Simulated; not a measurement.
# Sn2LaNi2, PBE: a self-consistent calculation at fixed positions

Program: an electronic-structure code (development build), plane waves with its own PAW datasets. The cell is strained, with displaced atoms. It was generated, and needn't be a real material.

## Input

Lengths are in Å, energies in eV and positions fractional. Keys for the starting density, mixing and convergence are left out.

```yaml
crystal:
  lattice:
    - [0.205485, 4.742177, -0.040816]
    - [4.681425, 0.205485, -0.018132]
    - [2.464164, 2.520448, -5.013599]
  atoms:
    - { symbol: Sn, position: [0.39179, 0.356338, 0.2143] }
    - { symbol: Sn, position: [0.646214, 0.612735, 0.769341] }
    - { symbol: La, position: [0.988781, 0.947174, 0.107669] }
    - { symbol: Ni, position: [0.678051, 0.275057, 0.564065] }
    - { symbol: Ni, position: [0.271786, 0.782842, 0.448409] }
kpoints:
  mp_grid: { grid: [4, 4, 4], shift: [0.0, 0.5, 0.0] }
magnetization:
  spin_polarized: false
scf:
  occupations: { method: fermi_dirac }
  lower_state_search: "off"
hamiltonian:
  pseudopotentials: { kind: paw }
  xc: pbe
basis:
  ecutwfc: 420
```

## Result

- Free energy: -29976.8759 eV per cell, -5995.3752 eV per atom (its zero depends on the PAW datasets)
- Energy extrapolated to zero smearing: -29976.8234 eV per cell
- Valence electrons: 75
- k-points at the start of the run: 32
- Spin: not polarised

Electrons near each atom are the smooth valence density's integral over a sphere (radii in Å: Sn 1.40, La 1.40, Ni 1.38). The spheres may overlap, only waves up to 11 Å⁻¹ are summed, and the values aren't ionic charges.

| Atom | Electrons |
|---|---|
| Sn 1 | 12.72 |
| Sn 2 | 12.73 |
| La 3 | 8.24 |
| Ni 4 | 17.47 |
| Ni 5 | 17.56 |

Long-wave Fourier components of the smooth valence density, as its integral over the cell times exp(-iG·r), in electrons:

| h k l | d, Å | Re | Im |
|---|---|---|---|
| 0 0 1 | 4.983 | -20.7 | -3.24 |
| 1 0 1 | 4.301 | -14.2 | -2.76 |
| 1 0 0 | 4.243 | -17.0 | 0.75 |
| 0 1 1 | 4.239 | -0.97 | -6.99 |
| 0 1 0 | 4.216 | -7.57 | 0.53 |
| 1 1 1 | 3.476 | -6.25 | 1.03 |
| 1 -1 0 | 3.186 | -4.51 | -13.9 |
| 1 1 2 | 2.876 | 32.3 | -5.06 |
| 1 1 0 | 2.828 | 27.9 | 0.75 |
| 1 0 2 | 2.741 | 18.0 | -2.42 |
| 0 1 2 | 2.716 | -8.64 | 2.70 |
| 0 1 -1 | 2.698 | 0.67 | 4.60 |
| 1 0 -1 | 2.696 | 26.3 | 3.82 |
| 1 -1 1 | 2.693 | 28.7 | 4.69 |

This state isn't known to be the ground state.
